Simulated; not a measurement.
# In2Ca2O2, HSE06: a self-consistent calculation at fixed positions

Program: an electronic-structure code (development build), plane waves with its own PAW datasets. The cell is a known structure type with other elements put in, at an estimated volume. It was generated, and needn't be a real material.

## Input

Lengths are in Å, energies in eV and positions fractional. Keys for the starting density, mixing and convergence are left out.

```yaml
crystal:
  lattice:
    - [3.727361, 0.0, 0.0]
    - [0.0, 3.727361, 0.0]
    - [0.0, 0.0, 7.891148]
  atoms:
    - { symbol: In, position: [0.0, 0.5, 0.0839] }
    - { symbol: In, position: [0.5, 0.0, 0.9161] }
    - { symbol: Ca, position: [0.0, 0.5, 0.6503] }
    - { symbol: Ca, position: [0.5, 0.0, 0.3497] }
    - { symbol: O, position: [0.0, 0.5, 0.33] }
    - { symbol: O, position: [0.5, 0.0, 0.67] }
kpoints:
  mp_grid: { grid: [3, 3, 2], shift: [0, 0, 0] }
magnetization:
  spin_polarized: false
scf:
  occupations: { method: gaussian, width: 0.2919 }
hamiltonian:
  pseudopotentials: { kind: paw }
  xc: hse06
basis:
  ecutwfc: 420
```

## Result

The hybrid ran on the mesh above. Its free energy and density were then corrected to a 5×5×3 mesh, by adding the change that a PBE run showed between the two meshes.

- Free energy: -15975.8059 eV per cell, -2662.6343 eV per atom (its zero depends on the PAW datasets)
- Valence electrons: 58
- k-points at the start of the run: 6
- Spin: not polarised

Electrons near each atom are the smooth valence density's integral over a sphere (radii in Å: In 1.40, Ca 1.40, O 0.95). The spheres may overlap, only waves up to 11 Å⁻¹ are summed, and the values aren't ionic charges.

| Atom | Electrons |
|---|---|
| In 1 | 11.79 |
| In 2 | 11.79 |
| Ca 3 | 8.40 |
| Ca 4 | 8.40 |
| O 5 | 5.70 |
| O 6 | 5.70 |

Long-wave Fourier components of the smooth valence density, as its integral over the cell times exp(-iG·r), in electrons:

| h k l | d, Å | Re | Im |
|---|---|---|---|
| 0 0 1 | 7.891 | 4.56 | 0.00 |
| 0 0 2 | 3.946 | -0.46 | 0.00 |
| 0 1 1 | 3.370 | 0.00 | 6.86 |
| 0 1 -1 | 3.370 | 0.00 | -6.86 |
| 1 0 1 | 3.370 | 0.00 | -6.86 |
| 1 0 -1 | 3.370 | 0.00 | 6.86 |
| 0 1 2 | 2.709 | 0.00 | 14.3 |
| 0 1 -2 | 2.709 | 0.00 | -14.3 |
| 1 0 2 | 2.709 | 0.00 | -14.3 |
| 1 0 -2 | 2.709 | 0.00 | 14.3 |
| 1 1 0 | 2.636 | -31.7 | 0.00 |
| 1 -1 0 | 2.636 | -31.7 | 0.00 |
| 0 0 3 | 2.630 | 17.8 | 0.00 |
| 1 1 1 | 2.500 | -1.50 | 0.00 |

This state isn't known to be the ground state.
